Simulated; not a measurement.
# Tm4ZnCd3Ag4, r2SCAN: a self-consistent calculation at fixed positions

Program: an electronic-structure code (development build), plane waves with its own PAW datasets. The cell is a crystal's, with a point defect. It was generated, and needn't be a real material.

## Input

Lengths are in Å, energies in eV and positions fractional. Keys for the starting density, mixing and convergence are left out.

```yaml
crystal:
  lattice:
    - [7.138934, 0.085469, 0.041191]
    - [0.050576, 4.358929, 0.013992]
    - [0.049307, 0.028304, 8.738242]
  atoms:
    - { symbol: Tm, position: [0.031248, 0.285073, 0.691505] }
    - { symbol: Tm, position: [0.495926, 0.750043, 0.206607] }
    - { symbol: Tm, position: [0.535122, 0.193602, 0.801568] }
    - { symbol: Tm, position: [0.953451, 0.756012, 0.349523] }
    - { symbol: Zn, position: [0.146376, 0.235594, 0.063683] }
    - { symbol: Cd, position: [0.369359, 0.744844, 0.562985] }
    - { symbol: Cd, position: [0.652439, 0.283958, 0.425571] }
    - { symbol: Cd, position: [0.840238, 0.680733, 0.916989] }
    - { symbol: Ag, position: [0.27047, 0.294655, 0.402778] }
    - { symbol: Ag, position: [0.248322, 0.74758, 0.885241] }
    - { symbol: Ag, position: [0.776982, 0.223025, 0.135855] }
    - { symbol: Ag, position: [0.733025, 0.803644, 0.601319] }
kpoints:
  mp_grid: { grid: [3, 4, 2], shift: [0.0, 0.5, 0.0] }
magnetization:
  spin_polarized: false
scf:
  occupations: { method: fermi_dirac }
  lower_state_search: standard
hamiltonian:
  pseudopotentials: { kind: paw }
  xc: r2scan
basis:
  ecutwfc: 500
```

## Result

- Free energy: -110236.3758 eV per cell, -9186.3647 eV per atom (its zero depends on the PAW datasets)
- Energy extrapolated to zero smearing: -110235.7283 eV per cell
- Valence electrons: 240
- k-points at the start of the run: 12
- Spin: not polarised

Electrons near each atom are the smooth valence density's integral over a sphere (radii in Å: Tm 1.40, Zn 1.40, Cd 1.40, Ag 1.40). The spheres may overlap, only waves up to 11 Å⁻¹ are summed, and the values aren't ionic charges.

| Atom | Electrons |
|---|---|
| Tm 1 | 20.83 |
| Tm 2 | 20.82 |
| Tm 3 | 20.85 |
| Tm 4 | 20.87 |
| Zn 5 | 11.06 |
| Cd 6 | 18.95 |
| Cd 7 | 19.02 |
| Cd 8 | 18.82 |
| Ag 9 | 18.24 |
| Ag 10 | 18.13 |
| Ag 11 | 18.19 |
| Ag 12 | 18.36 |

Long-wave Fourier components of the smooth valence density, as its integral over the cell times exp(-iG·r), in electrons:

| h k l | d, Å | Re | Im |
|---|---|---|---|
| 0 0 1 | 8.738 | -19.1 | 4.78 |
| 1 0 0 | 7.137 | -8.28 | 14.2 |
| 1 0 1 | 5.558 | 17.9 | 5.69 |
| 1 0 -1 | 5.497 | 0.89 | -1.99 |
| 0 0 2 | 4.369 | -4.59 | 15.1 |
| 0 1 0 | 4.358 | -3.65 | 6.78 |
| 0 1 1 | 3.910 | 5.46 | 2.52 |
| 0 1 -1 | 3.890 | -0.68 | -2.68 |
| 1 1 0 | 3.759 | -8.38 | 1.75 |
| 1 0 2 | 3.745 | 16.3 | -1.45 |
| 1 0 -2 | 3.708 | -6.64 | -9.35 |
| 1 -1 0 | 3.681 | -10.4 | 8.68 |
| 2 0 0 | 3.569 | -6.84 | 6.93 |
| 1 1 1 | 3.467 | 3.52 | -24.3 |

This state isn't known to be the ground state.
